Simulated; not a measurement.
# H4O4Pb4Br4W, PBE: a self-consistent calculation at fixed positions

Program: an electronic-structure code (development build), plane waves with its own PAW datasets. The cell is a crystal's, with a point defect. It was generated, and needn't be a real material.

## Input

Lengths are in Å, energies in eV and positions fractional. Keys for the starting density, mixing and convergence are left out.

```yaml
crystal:
  lattice:
    - [7.630764, 0.005803, 0.002105]
    - [0.00321, 4.213492, 0.004764]
    - [0.002854, 0.011679, 10.363193]
  atoms:
    - { symbol: H, position: [0.282934, 0.234889, 0.385693] }
    - { symbol: H, position: [0.189244, 0.747219, 0.889421] }
    - { symbol: H, position: [0.802742, 0.261201, 0.112527] }
    - { symbol: H, position: [0.690344, 0.796594, 0.62234] }
    - { symbol: O, position: [0.382908, 0.26237, 0.45487] }
    - { symbol: O, position: [0.117634, 0.738208, 0.965238] }
    - { symbol: O, position: [0.891544, 0.256073, 0.046404] }
    - { symbol: O, position: [0.613953, 0.76028, 0.534407] }
    - { symbol: Pb, position: [0.194972, 0.277789, 0.082049] }
    - { symbol: Pb, position: [0.296181, 0.763328, 0.585139] }
    - { symbol: Pb, position: [0.706271, 0.229889, 0.414406] }
    - { symbol: Pb, position: [0.802038, 0.752157, 0.923092] }
    - { symbol: Br, position: [0.053159, 0.7315, 0.322244] }
    - { symbol: Br, position: [0.446722, 0.266468, 0.827376] }
    - { symbol: Br, position: [0.557845, 0.744025, 0.173515] }
    - { symbol: Br, position: [0.947396, 0.24256, 0.674585] }
    - { symbol: W, position: [0.331438, 0.972641, 0.342656] }
kpoints:
  mp_grid: { grid: [3, 4, 2], shift: [0.5, 0.5, 0.5] }
magnetization:
  spin_polarized: false
scf:
  occupations: { method: fermi_dirac }
  lower_state_search: "off"
hamiltonian:
  pseudopotentials: { kind: paw }
  xc: pbe
basis:
  ecutwfc: 420
```

## Result

- Free energy: -71470.9620 eV per cell, -4204.1742 eV per atom (its zero depends on the PAW datasets)
- Energy extrapolated to zero smearing: -71470.8641 eV per cell
- Valence electrons: 126
- k-points at the start of the run: 12
- Spin: not polarised

Electrons near each atom are the smooth valence density's integral over a sphere (radii in Å: H 0.66, O 0.95, Pb 1.40, Br 1.40, W 1.40). The spheres may overlap, only waves up to 11 Å⁻¹ are summed, and the values aren't ionic charges.

| Atom | Electrons |
|---|---|
| H 1 | 1.48 |
| H 2 | 1.08 |
| H 3 | 1.07 |
| H 4 | 0.78 |
| O 5 | 5.98 |
| O 6 | 5.81 |
| O 7 | 5.80 |
| O 8 | 5.66 |
| Pb 9 | 11.86 |
| Pb 10 | 11.96 |
| Pb 11 | 11.84 |
| Pb 12 | 11.76 |
| Br 13 | 6.23 |
| Br 14 | 6.02 |
| Br 15 | 6.11 |
| Br 16 | 6.02 |
| W 17 | 13.72 |

Long-wave Fourier components of the smooth valence density, as its integral over the cell times exp(-iG·r), in electrons:

| h k l | d, Å | Re | Im |
|---|---|---|---|
| 0 0 1 | 10.363 | -6.49 | -12.1 |
| 1 0 0 | 7.631 | -4.57 | -11.1 |
| 1 0 1 | 6.146 | 15.2 | 9.89 |
| 1 0 -1 | 6.143 | 30.5 | 1.37 |
| 0 0 2 | 5.182 | 25.1 | 9.68 |
| 1 0 2 | 4.288 | -7.26 | -2.22 |
| 1 0 -2 | 4.286 | 12.6 | 9.43 |
| 0 1 0 | 4.213 | 8.87 | 1.62 |
| 0 1 1 | 3.906 | -18.0 | -7.22 |
| 0 1 -1 | 3.900 | 0.15 | 5.83 |
| 2 0 0 | 3.815 | -21.3 | 7.33 |
| 1 1 0 | 3.691 | -4.09 | -6.36 |
| 1 -1 0 | 3.686 | -6.92 | -3.45 |
| 2 0 1 | 3.581 | -2.63 | -0.38 |

This state isn't known to be the ground state.
